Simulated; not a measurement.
# Pd4Ga4, PBE: a self-consistent calculation at fixed positions

Program: an electronic-structure code (development build), plane waves with its own PAW datasets. The cell is strained, with displaced atoms. It was generated, and needn't be a real material.

## Input

Lengths are in Å, energies in eV and positions fractional. Keys for the starting density, mixing and convergence are left out.

```yaml
crystal:
  lattice:
    - [4.719393, -0.173178, 0.043379]
    - [-0.173178, 4.987147, 0.06548]
    - [0.043379, 0.06548, 4.85368]
  atoms:
    - { symbol: Pd, position: [0.364088, 0.370015, 0.442596] }
    - { symbol: Pd, position: [0.021234, 0.604136, 0.87565] }
    - { symbol: Pd, position: [0.944756, 0.127101, 0.628441] }
    - { symbol: Pd, position: [0.707377, 0.89595, 0.138224] }
    - { symbol: Ga, position: [0.103456, 0.090142, 0.107269] }
    - { symbol: Ga, position: [0.457994, 0.873697, 0.609263] }
    - { symbol: Ga, position: [0.558315, 0.308162, 0.880864] }
    - { symbol: Ga, position: [0.937629, 0.58204, 0.435606] }
kpoints:
  mp_grid: { grid: [4, 4, 4], shift: [0.5, 0.0, 0.5] }
magnetization:
  spin_polarized: false
scf:
  occupations: { method: methfessel_paxton, width: 0.0784 }
  lower_state_search: "off"
hamiltonian:
  pseudopotentials: { kind: paw }
  xc: pbe
basis:
  ecutwfc: 420
```

## Result

- Free energy: -43023.9066 eV per cell, -5377.9883 eV per atom (its zero depends on the PAW datasets)
- Energy extrapolated to zero smearing: -43023.9066 eV per cell
- Valence electrons: 124
- k-points at the start of the run: 32
- Spin: not polarised

Electrons near each atom are the smooth valence density's integral over a sphere (radii in Å: Pd 1.40, Ga 1.40). The spheres may overlap, only waves up to 11 Å⁻¹ are summed, and the values aren't ionic charges.

| Atom | Electrons |
|---|---|
| Pd 1 | 17.72 |
| Pd 2 | 17.70 |
| Pd 3 | 17.81 |
| Pd 4 | 17.85 |
| Ga 5 | 12.93 |
| Ga 6 | 12.22 |
| Ga 7 | 12.46 |
| Ga 8 | 12.75 |

Long-wave Fourier components of the smooth valence density, as the integral over the cell of the density times exp(-iG·r), in electrons:

| h k l | d, Å | Re | Im |
|---|---|---|---|
| 0 1 0 | 4.976 | 3.73 | -6.42 |
| 0 0 1 | 4.852 | -6.07 | 7.97 |
| 1 0 0 | 4.710 | 13.2 | 4.88 |
| 1 -1 0 | 3.550 | 7.30 | 4.58 |
| 0 1 1 | 3.523 | 12.1 | 0.06 |
| 0 1 -1 | 3.427 | 3.55 | 10.5 |
| 1 0 1 | 3.413 | 5.88 | 12.0 |
| 1 0 -1 | 3.347 | 3.60 | 6.53 |
| 1 1 0 | 3.304 | -13.3 | 14.5 |
| 1 -1 -1 | 2.872 | -4.75 | 10.1 |
| 1 -1 1 | 2.858 | 4.62 | -27.7 |
| 1 1 1 | 2.773 | 3.64 | 17.5 |
| 1 1 -1 | 2.691 | -1.35 | -5.12 |
| 0 2 0 | 2.488 | 5.65 | -0.90 |

This state isn't known to be the ground state.
